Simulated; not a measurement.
# Si3Rh, BLYP: a self-consistent calculation at fixed positions

Program: an electronic-structure code (development build), plane waves with its own PAW datasets. The system is an isolated atom, molecule or cluster in a periodic box.

## Input

Lengths are in Å, energies in eV and positions fractional. Keys for the starting density, mixing and convergence are left out.

```yaml
crystal:
  lattice:
    - [14.165564, 0.0, 0.0]
    - [0.0, 15.45409, 0.0]
    - [0.0, 0.0, 14.552735]
  atoms:
    - { symbol: Si, position: [0.420085607, 0.424077254, 0.591090634] }
    - { symbol: Rh, position: [0.525877727, 0.491482878, 0.497970345] }
    - { symbol: Si, position: [0.474512187, 0.614940147, 0.429401511] }
    - { symbol: Si, position: [0.579914393, 0.385059853, 0.408909366] }
kpoints:
  mp_grid: { grid: [1, 1, 1], shift: [0.0, 0.0, 0.0] }
magnetization:
  spin_polarized: false
scf:
  occupations: { method: fermi_dirac }
  lower_state_search: "off"
hamiltonian:
  pseudopotentials: { kind: paw }
  xc: blyp
total_charge: 1
basis:
  ecutwfc: 420
```

## Result

- Free energy: -8324.5636 eV per cell, -2081.1409 eV per atom (its zero depends on the PAW datasets)
- Energy extrapolated to zero smearing: -8324.3966 eV per cell
- Valence electrons: 28
- k-points at the start of the run: 1
- Spin: not polarised

Electrons near each atom are the smooth valence density's integral over a sphere (radii in Å: Si 1.40, Rh 1.40). The spheres may overlap, only waves up to 11 Å⁻¹ are summed, and the values aren't ionic charges.

| Atom | Electrons |
|---|---|
| Si 1 | 2.82 |
| Rh 2 | 16.44 |
| Si 3 | 2.81 |
| Si 4 | 2.88 |

Long-wave Fourier components of the smooth valence density, as its integral over the cell times exp(-iG·r), in electrons:

| h k l | d, Å | Re | Im |
|---|---|---|---|
| 0 1 0 | 15.454 | -25.0 | -2.52 |
| 0 0 1 | 14.553 | -25.6 | -1.74 |
| 1 0 0 | 14.166 | -25.9 | 2.09 |
| 0 1 1 | 10.595 | 23.7 | 3.11 |
| 0 1 -1 | 10.595 | 22.6 | 0.98 |
| 1 1 0 | 10.442 | 24.1 | 0.00 |
| 1 -1 0 | 10.442 | 22.5 | -3.96 |
| 1 0 1 | 10.151 | 25.4 | -0.48 |
| 1 0 -1 | 10.151 | 22.3 | -3.75 |
| 1 1 1 | 8.484 | -24.1 | -1.69 |
| 1 1 -1 | 8.484 | -20.6 | 2.50 |
| 1 -1 1 | 8.484 | -21.6 | 3.67 |
| 1 -1 -1 | 8.484 | -20.3 | 3.62 |
| 0 2 0 | 7.727 | 18.3 | 4.22 |

This state isn't known to be the ground state.
